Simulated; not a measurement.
# Mg4La2, PBE: a self-consistent calculation at fixed positions

Program: an electronic-structure code (development build), plane waves with its own PAW datasets. The cell is strained, with displaced atoms. It was generated, and needn't be a real material.

## Input

Lengths are in Å, energies in eV and positions fractional. Keys for the starting density, mixing and convergence are left out.

```yaml
crystal:
  lattice:
    - [-0.014681, 4.324292, 4.336877]
    - [4.348949, -0.013952, 4.336148]
    - [4.342985, 4.317599, -0.007988]
  atoms:
    - { symbol: Mg, position: [0.655245, 0.536099, 0.628927] }
    - { symbol: Mg, position: [0.152398, 0.592984, 0.5688] }
    - { symbol: Mg, position: [0.632101, 0.613599, 0.072479] }
    - { symbol: Mg, position: [0.639176, 0.186685, 0.569324] }
    - { symbol: La, position: [0.064176, 0.03374, 0.945621] }
    - { symbol: La, position: [0.252576, 0.202925, 0.253248] }
kpoints:
  mp_grid: { grid: [4, 4, 4], shift: [0.5, 0.5, 0.5] }
magnetization:
  spin_polarized: false
scf:
  occupations: { method: fermi_dirac }
  lower_state_search: "off"
hamiltonian:
  pseudopotentials: { kind: paw }
  xc: pbe
basis:
  ecutwfc: 420
```

## Result

- Free energy: -20194.9802 eV per cell, -3365.8300 eV per atom (its zero depends on the PAW datasets)
- Energy extrapolated to zero smearing: -20194.8967 eV per cell
- Valence electrons: 62
- k-points at the start of the run: 32
- Spin: not polarised

Electrons near each atom are the smooth valence density's integral over a sphere (radii in Å: Mg 1.40, La 1.40). The spheres may overlap, only waves up to 11 Å⁻¹ are summed, and the values aren't ionic charges.

| Atom | Electrons |
|---|---|
| Mg 1 | 9.04 |
| Mg 2 | 9.00 |
| Mg 3 | 8.96 |
| Mg 4 | 9.06 |
| La 5 | 8.26 |
| La 6 | 8.24 |

Long-wave Fourier components of the smooth valence density, as its integral over the cell times exp(-iG·r), in electrons:

| h k l | d, Å | Re | Im |
|---|---|---|---|
| 1 0 0 | 5.021 | -4.52 | 2.75 |
| 0 1 0 | 5.019 | -9.40 | -4.30 |
| 0 0 1 | 5.010 | -7.06 | 4.81 |
| 1 1 1 | 4.998 | -4.92 | -8.15 |
| 0 1 1 | 4.353 | 5.85 | 0.79 |
| 1 1 0 | 4.340 | 5.80 | -5.97 |
| 1 0 1 | 4.328 | -3.48 | -0.17 |
| 1 0 -1 | 3.077 | 7.76 | -0.79 |
| 1 -1 0 | 3.076 | 6.73 | -7.23 |
| 1 2 1 | 3.071 | 8.89 | 5.03 |
| 0 1 -1 | 3.067 | 8.15 | 8.67 |
| 2 1 1 | 3.062 | 6.80 | -3.49 |
| 1 1 2 | 3.062 | 7.92 | 0.85 |
| 1 -1 -1 | 2.627 | 14.8 | 8.01 |

This state isn't known to be the ground state.
